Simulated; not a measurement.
# Ge2CaAg2, a composed functional: a self-consistent calculation at fixed positions

Program: an electronic-structure code (development build), plane waves with its own PAW datasets. The cell is a known structure type with other elements put in, at an estimated volume. It was generated, and needn't be a real material.

## Input

Lengths are in Å, energies in eV and positions fractional. Keys for the starting density, mixing and convergence are left out.

```yaml
crystal:
  lattice:
    - [0.0, 4.387194, 0.0]
    - [4.387194, 0.0, 0.0]
    - [2.193597, 2.193597, -5.653332]
  atoms:
    - { symbol: Ge, position: [0.386, 0.386, 0.228] }
    - { symbol: Ge, position: [0.614, 0.614, 0.772] }
    - { symbol: Ca, position: [0.0, 0.0, 0.0] }
    - { symbol: Ag, position: [0.75, 0.25, 0.5] }
    - { symbol: Ag, position: [0.25, 0.75, 0.5] }
kpoints:
  mp_grid: { grid: [3, 3, 2], shift: [0, 0, 0] }
magnetization:
  spin_polarized: false
scf:
  occupations: { method: fermi_dirac, width: 0.1434 }
hamiltonian:
  pseudopotentials: { kind: paw }
  xc: { preset: r2scan0, exx: 0.389 }
basis:
  ecutwfc: 500
```

## Result

The hybrid ran on the mesh above. Its free energy and density were then corrected to a 5×5×3 mesh, by adding the change that an r2SCAN run showed between the two meshes.

- Free energy: -25631.6906 eV per cell, -5126.3381 eV per atom (its zero depends on the PAW datasets)
- Valence electrons: 76
- k-points at the start of the run: 8
- Spin: not polarised

Electrons near each atom are the smooth valence density's integral over a sphere (radii in Å: Ge 1.40, Ca 1.40, Ag 1.40). The spheres may overlap, only waves up to 11 Å⁻¹ are summed, and the values aren't ionic charges.

| Atom | Electrons |
|---|---|
| Ge 1 | 12.92 |
| Ge 2 | 12.92 |
| Ca 3 | 8.28 |
| Ag 4 | 18.18 |
| Ag 5 | 18.18 |

Long-wave Fourier components of the smooth valence density, as its integral over the cell times exp(-iG·r), in electrons:

| h k l | d, Å | Re | Im |
|---|---|---|---|
| 0 0 1 | 5.653 | -22.1 | 0.00 |
| 0 1 0 | 4.090 | -10.1 | 0.00 |
| 0 1 1 | 4.090 | -10.1 | 0.00 |
| 1 0 0 | 4.090 | -10.1 | 0.00 |
| 1 0 1 | 4.090 | -10.1 | 0.00 |
| 1 1 1 | 3.102 | -0.68 | 0.00 |
| 1 -1 0 | 3.102 | -0.70 | 0.00 |
| 0 1 2 | 2.859 | 15.5 | 0.00 |
| 0 1 -1 | 2.859 | 15.6 | 0.00 |
| 1 0 2 | 2.859 | 15.5 | 0.00 |
| 1 0 -1 | 2.859 | 15.6 | 0.00 |
| 0 0 2 | 2.827 | 11.5 | 0.00 |
| 1 1 0 | 2.720 | 31.0 | 0.00 |
| 1 1 2 | 2.720 | 31.0 | 0.00 |

This state isn't known to be the ground state.
